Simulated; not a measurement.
# Er2BiO2, PBEsol with spin-orbit coupling: a self-consistent calculation at fixed positions

Program: an electronic-structure code (development build), plane waves with its own PAW datasets. The cell is a known structure type with other elements put in, at an estimated volume. It was generated, and needn't be a real material.

## Input

Lengths are in Å, energies in eV and positions fractional. Keys for the starting density, mixing and convergence are left out.

```yaml
crystal:
  lattice:
    - [0.0, 3.910794, 0.0]
    - [3.910794, 0.0, 0.0]
    - [1.955397, 1.955397, -6.658239]
  atoms:
    - { symbol: Er, position: [0.344, 0.344, 0.312], spin: 3, spin_axis: [0.27122, 0.27122, -0.92352] }
    - { symbol: Er, position: [0.656, 0.656, 0.688], spin: -3, spin_axis: [0.27122, 0.27122, -0.92352] }
    - { symbol: Bi, position: [0.0, 0.0, 0.0] }
    - { symbol: O, position: [0.25, 0.75, 0.5] }
    - { symbol: O, position: [0.75, 0.25, 0.5] }
kpoints:
  mp_grid: { grid: [5, 5, 3], shift: [0.0, 0.0, 0.5] }
magnetization:
  noncollinear: true
  spin_orbit: true
scf:
  occupations: { method: fermi_dirac }
hamiltonian:
  pseudopotentials: { kind: paw_fr }
  xc: pbesol
basis:
  ecutwfc: 420
```

## Result

- Free energy: -37386.3776 eV per cell, -7477.2755 eV per atom (its zero depends on the PAW datasets)
- Energy extrapolated to zero smearing: -37386.2660 eV per cell
- Valence electrons: 71
- k-points at the start of the run: 40
- Spin: spinor wavefunctions
- Total spin moment of the cell: about (0.0, 0.0, 0.0) μB

Electrons near each atom are the smooth valence density's integral over a sphere (radii in Å: Er 1.40, Bi 1.40, O 0.95). The spheres may overlap, only waves up to 11 Å⁻¹ are summed, and the values aren't ionic charges. The spin moments are the program's own, under a smooth weight round each atom that overlaps its neighbours', so an atom can show some of a neighbour's spin and they needn't add up to the total.

| Atom | Electrons | Spin moment (x, y, z), μB |
|---|---|---|
| Er 1 | 19.92 | 0.63, 0.63, -2.19 |
| Er 2 | 19.92 | -0.63, -0.63, 2.19 |
| Bi 3 | 12.94 | 0.00, 0.00, 0.00 |
| O 4 | 5.64 | 0.00, 0.00, 0.00 |
| O 5 | 5.64 | 0.00, 0.00, 0.00 |

Long-wave Fourier components of the smooth valence density, as its integral over the cell times exp(-iG·r), in electrons:

| h k l | d, Å | Re | Im |
|---|---|---|---|
| 0 0 1 | 6.658 | -13.6 | 0.00 |
| 0 1 0 | 3.752 | -8.43 | 0.00 |
| 0 1 1 | 3.752 | -8.42 | 0.00 |
| 1 0 0 | 3.752 | -8.43 | 0.00 |
| 1 0 1 | 3.752 | -8.42 | 0.00 |
| 0 0 2 | 3.329 | -3.41 | 0.00 |
| 0 1 2 | 2.934 | 35.6 | 0.00 |
| 0 1 -1 | 2.934 | 35.6 | 0.00 |
| 1 0 2 | 2.934 | 35.6 | 0.00 |
| 1 0 -1 | 2.934 | 35.6 | 0.00 |
| 1 1 1 | 2.765 | 26.0 | 0.00 |
| 1 -1 0 | 2.765 | 26.0 | 0.00 |
| 1 1 0 | 2.554 | 4.70 | 0.00 |
| 1 1 2 | 2.554 | 4.69 | 0.00 |

This state isn't known to be the ground state. An open f shell has many self-consistent states, and a run often ends in a higher one.
